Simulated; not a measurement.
# Sb12Os4, PBE: a self-consistent calculation at fixed positions

Program: an electronic-structure code (development build), plane waves with its own PAW datasets. The cell is a known structure type with other elements put in, at an estimated volume. It was generated, and needn't be a real material.

## Input

Lengths are in Å, energies in eV and positions fractional. Keys for the starting density, mixing and convergence are left out.

```yaml
crystal:
  lattice:
    - [-4.649651, 4.649651, 4.649651]
    - [4.649651, -4.649651, 4.649651]
    - [4.649651, 4.649651, -4.649651]
  atoms:
    - { symbol: Sb, position: [0.5, 0.157, 0.343] }
    - { symbol: Sb, position: [0.814, 0.157, 0.657] }
    - { symbol: Sb, position: [0.5, 0.843, 0.657] }
    - { symbol: Sb, position: [0.186, 0.843, 0.343] }
    - { symbol: Sb, position: [0.343, 0.5, 0.157] }
    - { symbol: Sb, position: [0.657, 0.814, 0.157] }
    - { symbol: Sb, position: [0.657, 0.5, 0.843] }
    - { symbol: Sb, position: [0.343, 0.186, 0.843] }
    - { symbol: Sb, position: [0.157, 0.343, 0.5] }
    - { symbol: Sb, position: [0.157, 0.657, 0.814] }
    - { symbol: Sb, position: [0.843, 0.657, 0.5] }
    - { symbol: Sb, position: [0.843, 0.343, 0.186] }
    - { symbol: Os, position: [0.5, 0.5, 0.5] }
    - { symbol: Os, position: [0.0, 0.0, 0.5] }
    - { symbol: Os, position: [0.5, 0.0, 0.0] }
    - { symbol: Os, position: [0.0, 0.5, 0.0] }
kpoints:
  mp_grid: { grid: [3, 3, 3], shift: [0.0, 0.0, 0.0] }
magnetization:
  spin_polarized: false
scf:
  occupations: { method: gaussian, width: 0.034 }
  lower_state_search: "off"
hamiltonian:
  pseudopotentials: { kind: paw }
  xc: pbe
basis:
  ecutwfc: 420
```

## Result

- Free energy: -123350.6233 eV per cell, -7709.4140 eV per atom (its zero depends on the PAW datasets)
- Energy extrapolated to zero smearing: -123350.6150 eV per cell
- Valence electrons: 244
- k-points at the start of the run: 4
- Spin: not polarised

Electrons near each atom are the smooth valence density's integral over a sphere (radii in Å: Sb 1.40, Os 1.40). The spheres may overlap, only waves up to 11 Å⁻¹ are summed, and the values aren't ionic charges.

| Atom | Electrons |
|---|---|
| Sb 1 | 13.20 |
| Sb 2 | 13.20 |
| Sb 3 | 13.20 |
| Sb 4 | 13.20 |
| Sb 5 | 13.20 |
| Sb 6 | 13.20 |
| Sb 7 | 13.20 |
| Sb 8 | 13.20 |
| Sb 9 | 13.20 |
| Sb 10 | 13.20 |
| Sb 11 | 13.20 |
| Sb 12 | 13.20 |
| Os 13 | 15.06 |
| Os 14 | 15.06 |
| Os 15 | 15.06 |
| Os 16 | 15.06 |

Long-wave Fourier components of the smooth valence density, as its integral over the cell times exp(-iG·r), in electrons:

| h k l | d, Å | Re | Im |
|---|---|---|---|
| 0 0 1 | 6.576 | -16.0 | 0.00 |
| 0 1 0 | 6.576 | -16.0 | 0.00 |
| 0 1 -1 | 6.576 | -16.0 | 0.00 |
| 1 0 0 | 6.576 | -16.0 | 0.00 |
| 1 0 -1 | 6.576 | -16.0 | 0.00 |
| 1 -1 0 | 6.576 | -16.0 | 0.00 |
| 1 1 -1 | 4.650 | -40.1 | 0.00 |
| 1 -1 1 | 4.650 | -40.1 | 0.00 |
| 1 -1 -1 | 4.650 | -40.1 | 0.00 |
| 0 1 1 | 3.796 | -12.8 | 0.00 |
| 0 1 -2 | 3.796 | -12.8 | 0.00 |
| 0 2 -1 | 3.796 | -12.8 | 0.00 |
| 1 0 1 | 3.796 | -12.8 | 0.00 |
| 1 0 -2 | 3.796 | -12.8 | 0.00 |

This state isn't known to be the ground state.
